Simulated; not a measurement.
# AlAg2Te4, PBE0: a self-consistent calculation at fixed positions

Program: an electronic-structure code (development build), plane waves with its own PAW datasets. The cell is a crystal's, with a point defect. It was generated, and needn't be a real material.

## Input

Lengths are in Å, energies in eV and positions fractional. Keys for the starting density, mixing and convergence are left out.

```yaml
crystal:
  lattice:
    - [-0.026048, 6.234241, 0.062863]
    - [6.206183, -0.026048, -0.048626]
    - [3.135751, 3.045038, -5.967721]
  atoms:
    - { symbol: Al, position: [0.492891, 0.489484, 0.001341] }
    - { symbol: Ag, position: [0.995847, 0.034475, 0.989428] }
    - { symbol: Ag, position: [0.762562, 0.212647, 0.507621] }
    - { symbol: Te, position: [0.368294, 0.353804, 0.770012] }
    - { symbol: Te, position: [0.612485, 0.110295, 0.25351] }
    - { symbol: Te, position: [0.900256, 0.872347, 0.738579] }
    - { symbol: Te, position: [0.136533, 0.632391, 0.242181] }
kpoints:
  mp_grid: { grid: [2, 2, 2], shift: [0, 0, 0] }
magnetization:
  spin_polarized: false
scf:
  occupations: { method: fermi_dirac, width: 0.1294 }
hamiltonian:
  pseudopotentials: { kind: paw }
  xc: pbe0
basis:
  ecutwfc: 420
```

## Result

The hybrid ran on the mesh above. Its free energy and density were then corrected to a 3×4×3 mesh, by adding the change that a PBE run showed between the two meshes.

- Free energy: -43657.8653 eV per cell, -6236.8379 eV per atom (its zero depends on the PAW datasets)
- Valence electrons: 105
- k-points at the start of the run: 8
- Spin: not polarised

Electrons near each atom are the smooth valence density's integral over a sphere (radii in Å: Al 1.40, Ag 1.40, Te 1.40). The spheres may overlap, only waves up to 11 Å⁻¹ are summed, and the values aren't ionic charges.

| Atom | Electrons |
|---|---|
| Al 1 | 2.01 |
| Ag 2 | 18.26 |
| Ag 3 | 18.17 |
| Te 4 | 14.17 |
| Te 5 | 14.11 |
| Te 6 | 14.11 |
| Te 7 | 14.02 |

Long-wave Fourier components of the smooth valence density, as its integral over the cell times exp(-iG·r), in electrons:

| h k l | d, Å | Re | Im |
|---|---|---|---|
| 0 0 1 | 5.973 | 2.98 | 1.81 |
| 1 0 0 | 5.572 | 16.5 | 13.5 |
| 0 1 1 | 5.542 | 11.5 | 12.3 |
| 1 0 1 | 5.482 | 12.0 | -14.2 |
| 0 1 0 | 5.473 | 20.7 | -19.5 |
| 1 -1 0 | 4.416 | 1.27 | 5.76 |
| 1 1 1 | 4.380 | 0.98 | -2.23 |
| 1 -1 -1 | 3.594 | 25.4 | -43.9 |
| 1 1 0 | 3.537 | 27.5 | 41.7 |
| 1 1 2 | 3.527 | 29.0 | -42.3 |
| 1 -1 1 | 3.509 | 30.6 | 41.3 |
| 1 0 -1 | 3.386 | 11.1 | -18.6 |
| 0 1 2 | 3.375 | 16.9 | -16.6 |
| 0 1 -1 | 3.328 | 4.98 | 8.09 |

This state isn't known to be the ground state.
